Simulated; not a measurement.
# Al2LuGe2, r2SCAN0: a self-consistent calculation at fixed positions

Program: an electronic-structure code (development build), plane waves with its own PAW datasets. The cell is strained, with displaced atoms. It was generated, and needn't be a real material.

## Input

Lengths are in Å, energies in eV and positions fractional. Keys for the starting density, mixing and convergence are left out.

```yaml
crystal:
  lattice:
    - [4.19611, 0.004905, 0.002216]
    - [-2.093807, 3.624894, -0.002239]
    - [0.003524, -0.002076, 6.667103]
  atoms:
    - { symbol: Al, position: [0.350344, 0.630482, 0.629414] }
    - { symbol: Al, position: [0.743344, 0.417404, 0.379809] }
    - { symbol: Lu, position: [0.988245, 0.005874, 0.015873] }
    - { symbol: Ge, position: [0.344779, 0.634515, 0.241384] }
    - { symbol: Ge, position: [0.632803, 0.321557, 0.747246] }
kpoints:
  mp_grid: { grid: [3, 3, 2], shift: [0, 0, 0] }
magnetization:
  spin_polarized: false
scf:
  occupations: { method: cold, width: 0.0179 }
hamiltonian:
  pseudopotentials: { kind: paw }
  xc: r2scan0
basis:
  ecutwfc: 500
```

## Result

The hybrid ran on the mesh above. Its free energy and density were then corrected to a 5×5×3 mesh, by adding the change that an r2SCAN run showed between the two meshes.

- Free energy: -24424.6604 eV per cell, -4884.9321 eV per atom (its zero depends on the PAW datasets)
- Valence electrons: 59
- k-points at the start of the run: 10
- Spin: not polarised

Electrons near each atom are the smooth valence density's integral over a sphere (radii in Å: Al 1.40, Lu 1.40, Ge 1.40). The spheres may overlap, only waves up to 11 Å⁻¹ are summed, and the values aren't ionic charges.

| Atom | Electrons |
|---|---|
| Al 1 | 2.21 |
| Al 2 | 2.18 |
| Lu 3 | 22.81 |
| Ge 4 | 13.36 |
| Ge 5 | 13.33 |

Long-wave Fourier components of the smooth valence density, as its integral over the cell times exp(-iG·r), in electrons:

| h k l | d, Å | Re | Im |
|---|---|---|---|
| 0 0 1 | 6.667 | 20.0 | -2.18 |
| 1 0 0 | 3.636 | 5.03 | 0.62 |
| 1 -1 0 | 3.629 | 11.6 | 2.63 |
| 0 1 0 | 3.627 | 5.65 | -2.14 |
| 0 0 2 | 3.333 | -2.87 | -5.11 |
| 1 0 1 | 3.193 | 2.73 | -2.53 |
| 1 0 -1 | 3.191 | 32.6 | 3.81 |
| 1 -1 1 | 3.189 | 36.2 | -0.29 |
| 0 1 -1 | 3.187 | 1.98 | -0.77 |
| 1 -1 -1 | 3.186 | -0.84 | 5.59 |
| 0 1 1 | 3.185 | 34.0 | 0.41 |
| 1 0 2 | 2.458 | 24.8 | -0.36 |
| 1 0 -2 | 2.456 | 25.5 | 3.93 |
| 1 -1 2 | 2.456 | 20.9 | -1.36 |

This state isn't known to be the ground state.
